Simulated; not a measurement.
# Sr8Ca4Mn2, PBE: a self-consistent calculation at fixed positions

Program: an electronic-structure code (development build), plane waves with its own PAW datasets. The cell is a known structure type with other elements put in, at an estimated volume. It was generated, and needn't be a real material.

## Input

Lengths are in Å, energies in eV and positions fractional. Keys for the starting density, mixing and convergence are left out.

```yaml
crystal:
  lattice:
    - [7.434577, 0.0, 0.0]
    - [0.0, 12.723533, 0.0]
    - [0.0, 0.0, 4.141049]
  atoms:
    - { symbol: Sr, position: [0.1215, 0.1952, 0.0] }
    - { symbol: Sr, position: [0.8785, 0.8048, 0.0] }
    - { symbol: Sr, position: [0.6215, 0.3048, 0.0] }
    - { symbol: Sr, position: [0.3785, 0.6952, 0.0] }
    - { symbol: Ca, position: [0.4186, 0.1818, 0.5] }
    - { symbol: Ca, position: [0.5814, 0.8182, 0.5] }
    - { symbol: Ca, position: [0.9186, 0.3182, 0.5] }
    - { symbol: Ca, position: [0.0814, 0.6818, 0.5] }
    - { symbol: Mn, position: [0.0, 0.0, 0.0] }
    - { symbol: Mn, position: [0.5, 0.5, 0.0] }
    - { symbol: Sr, position: [0.2399, 0.9551, 0.5] }
    - { symbol: Sr, position: [0.7601, 0.0449, 0.5] }
    - { symbol: Sr, position: [0.7399, 0.5449, 0.5] }
    - { symbol: Sr, position: [0.2601, 0.4551, 0.5] }
kpoints:
  mp_grid: { grid: [3, 2, 4], shift: [0.0, 0.0, 0.5] }
magnetization:
  spin_polarized: false
scf:
  occupations: { method: fermi_dirac }
  lower_state_search: "off"
hamiltonian:
  pseudopotentials: { kind: paw }
  xc: pbe
basis:
  ecutwfc: 420
```

## Result

- Free energy: -43399.8724 eV per cell, -3099.9909 eV per atom (its zero depends on the PAW datasets)
- Energy extrapolated to zero smearing: -43399.4708 eV per cell
- Valence electrons: 150
- k-points at the start of the run: 8
- Spin: not polarised

Electrons near each atom are the smooth valence density's integral over a sphere (radii in Å: Sr 1.40, Ca 1.40, Mn 1.40). The spheres may overlap, only waves up to 11 Å⁻¹ are summed, and the values aren't ionic charges.

| Atom | Electrons |
|---|---|
| Sr 1 | 8.33 |
| Sr 2 | 8.33 |
| Sr 3 | 8.33 |
| Sr 4 | 8.33 |
| Ca 5 | 8.67 |
| Ca 6 | 8.67 |
| Ca 7 | 8.67 |
| Ca 8 | 8.67 |
| Mn 9 | 14.54 |
| Mn 10 | 14.54 |
| Sr 11 | 8.23 |
| Sr 12 | 8.23 |
| Sr 13 | 8.23 |
| Sr 14 | 8.23 |

Long-wave Fourier components of the smooth valence density, as its integral over the cell times exp(-iG·r), in electrons:

| h k l | d, Å | Re | Im |
|---|---|---|---|
| 1 1 0 | 6.419 | 25.4 | 0.00 |
| 1 -1 0 | 6.419 | 25.4 | 0.00 |
| 0 2 0 | 6.362 | 7.73 | 0.00 |
| 1 2 0 | 4.834 | -8.55 | 0.00 |
| 1 -2 0 | 4.834 | 8.55 | 0.00 |
| 0 0 1 | 4.141 | -3.09 | 0.00 |
| 2 0 0 | 3.717 | 15.1 | 0.00 |
| 1 3 0 | 3.684 | 31.9 | 0.00 |
| 1 -3 0 | 3.684 | 31.9 | 0.00 |
| 2 1 0 | 3.568 | -0.40 | 0.00 |
| 2 -1 0 | 3.568 | 0.40 | 0.00 |
| 1 1 1 | 3.480 | 35.4 | 0.00 |
| 1 1 -1 | 3.480 | 35.4 | 0.00 |
| 1 -1 1 | 3.480 | 35.4 | 0.00 |

This state isn't known to be the ground state.
